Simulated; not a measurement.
# S2TlCo2, PBE with spin-orbit coupling: a self-consistent calculation at fixed positions

Program: an electronic-structure code (development build), plane waves with its own PAW datasets. The cell is strained, with displaced atoms. It was generated, and needn't be a real material.

## Input

Lengths are in Å, energies in eV and positions fractional. Keys for the starting density, mixing and convergence are left out.

```yaml
crystal:
  lattice:
    - [-0.02513, 3.785342, -0.072917]
    - [3.798047, -0.02513, -0.152738]
    - [2.150943, 2.006371, -6.700637]
  atoms:
    - { symbol: S, position: [0.28324, 0.331289, 0.320975] }
    - { symbol: S, position: [0.679466, 0.66755, 0.692764] }
    - { symbol: Tl, position: [0.967209, 0.970919, 0.014836] }
    - { symbol: Co, position: [0.754798, 0.241559, 0.502104], spin: 3, spin_axis: [0.29393, 0.27418, -0.91566] }
    - { symbol: Co, position: [0.220298, 0.759001, 0.517614], spin: -3, spin_axis: [0.29393, 0.27418, -0.91566] }
kpoints:
  mp_grid: { grid: [5, 5, 3], shift: [0.0, 0.5, 0.0] }
magnetization:
  noncollinear: true
  spin_orbit: true
scf:
  occupations: { method: fermi_dirac }
hamiltonian:
  pseudopotentials: { kind: paw_fr }
  xc: pbe
basis:
  ecutwfc: 420
```

## Result

- Free energy: -23537.8571 eV per cell, -4707.5714 eV per atom (its zero depends on the PAW datasets)
- Energy extrapolated to zero smearing: -23537.7956 eV per cell
- Valence electrons: 59
- k-points at the start of the run: 75
- Spin: spinor wavefunctions
- Total spin moment of the cell: about (-0.4, -1.6, 0.5) μB

Electrons near each atom are the smooth valence density's integral over a sphere (radii in Å: S 1.32, Tl 1.40, Co 1.39). The spheres may overlap, only waves up to 11 Å⁻¹ are summed, and the values aren't ionic charges. The spin moments are the program's own, under a smooth weight round each atom that overlaps its neighbours', so an atom can show some of a neighbour's spin and they needn't add up to the total.

| Atom | Electrons | Spin moment (x, y, z), μB |
|---|---|---|
| S 1 | 5.69 | -0.02, -0.07, 0.02 |
| S 2 | 5.68 | -0.02, -0.07, 0.02 |
| Tl 3 | 11.16 | 0.00, -0.01, 0.00 |
| Co 4 | 17.22 | -0.16, -0.66, 0.21 |
| Co 5 | 17.18 | -0.17, -0.70, 0.23 |

Long-wave Fourier components of the smooth valence density, as the integral over the cell of the density times exp(-iG·r), in electrons:

| h k l | d, Å | Re | Im |
|---|---|---|---|
| 0 0 1 | 6.568 | -24.4 | 1.09 |
| 0 1 1 | 3.721 | 1.20 | 1.10 |
| 1 0 1 | 3.674 | 1.42 | 0.53 |
| 1 0 0 | 3.598 | 8.85 | 1.65 |
| 0 1 0 | 3.564 | 6.21 | 1.45 |
| 0 0 2 | 3.284 | 29.2 | -4.26 |
| 0 1 2 | 2.987 | 15.6 | -0.92 |
| 1 0 2 | 2.920 | 11.5 | 0.26 |
| 1 0 -1 | 2.809 | 6.76 | 2.06 |
| 0 1 -1 | 2.757 | 10.2 | 1.90 |
| 1 -1 0 | 2.698 | -13.1 | -1.25 |
| 1 1 1 | 2.656 | -13.9 | 1.71 |
| 1 1 2 | 2.538 | 28.1 | 0.04 |
| 1 -1 -1 | 2.522 | 25.7 | 3.48 |

This state isn't known to be the ground state.
